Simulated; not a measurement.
# Sm3Pd3Tl3, PBE: a self-consistent calculation at fixed positions

Program: an electronic-structure code (development build), plane waves with its own PAW datasets. The cell is strained, with displaced atoms. It was generated, and needn't be a real material.

## Input

Lengths are in Å, energies in eV and positions fractional. Keys for the starting density, mixing and convergence are left out.

```yaml
crystal:
  lattice:
    - [7.78275, -0.069908, 0.138157]
    - [-3.951917, 6.746672, 0.014871]
    - [0.068165, 0.047827, 3.862467]
  atoms:
    - { symbol: Sm, position: [0.583774, 0.988849, 0.509511] }
    - { symbol: Sm, position: [0.416768, 0.41405, 0.48905] }
    - { symbol: Sm, position: [0.999504, 0.591206, 0.541614] }
    - { symbol: Pd, position: [0.012525, 0.006539, 0.479533] }
    - { symbol: Tl, position: [0.240002, 0.99576, 0.009303] }
    - { symbol: Tl, position: [0.770873, 0.756766, 0.998809] }
    - { symbol: Tl, position: [0.998153, 0.238377, 0.019662] }
    - { symbol: Pd, position: [0.340413, 0.661193, 0.992969] }
    - { symbol: Pd, position: [0.669707, 0.330476, 0.993811] }
kpoints:
  mp_grid: { grid: [3, 3, 5], shift: [0.0, 0.5, 0.0] }
magnetization:
  spin_polarized: false
scf:
  occupations: { method: fermi_dirac }
  lower_state_search: "off"
hamiltonian:
  pseudopotentials: { kind: paw }
  xc: pbe
basis:
  ecutwfc: 420
```

## Result

- Free energy: -79975.8985 eV per cell, -8886.2109 eV per atom (its zero depends on the PAW datasets)
- Energy extrapolated to zero smearing: -79974.6828 eV per cell
- Valence electrons: 141
- k-points at the start of the run: 23
- Spin: not polarised

Electrons near each atom are the smooth valence density's integral over a sphere (radii in Å: Sm 1.40, Pd 1.40, Tl 1.40). The spheres may overlap, only waves up to 11 Å⁻¹ are summed, and the values aren't ionic charges.

| Atom | Electrons |
|---|---|
| Sm 1 | 13.71 |
| Sm 2 | 13.72 |
| Sm 3 | 13.73 |
| Pd 4 | 17.59 |
| Tl 5 | 11.52 |
| Tl 6 | 11.49 |
| Tl 7 | 11.48 |
| Pd 8 | 17.31 |
| Pd 9 | 17.31 |

Long-wave Fourier components of the smooth valence density, as its integral over the cell times exp(-iG·r), in electrons:

| h k l | d, Å | Re | Im |
|---|---|---|---|
| 1 -1 0 | 6.785 | 3.76 | -0.72 |
| 0 1 0 | 6.709 | 2.66 | 0.57 |
| 1 0 0 | 6.676 | 2.96 | -0.61 |
| 1 -2 0 | 3.909 | 19.2 | 3.50 |
| 2 -1 0 | 3.889 | 21.1 | -8.40 |
| 0 0 1 | 3.860 | 8.27 | 0.55 |
| 1 1 0 | 3.847 | 20.7 | 2.12 |
| 1 0 1 | 3.406 | -10.3 | 0.83 |
| 2 -2 0 | 3.392 | 8.39 | -0.83 |
| 0 1 1 | 3.383 | -13.3 | -3.97 |
| 1 -1 1 | 3.382 | -8.87 | -5.15 |
| 0 2 0 | 3.355 | 10.6 | -0.69 |
| 2 0 0 | 3.338 | 12.1 | 0.03 |
| 1 -1 -1 | 3.329 | -11.6 | 5.63 |

This state isn't known to be the ground state.
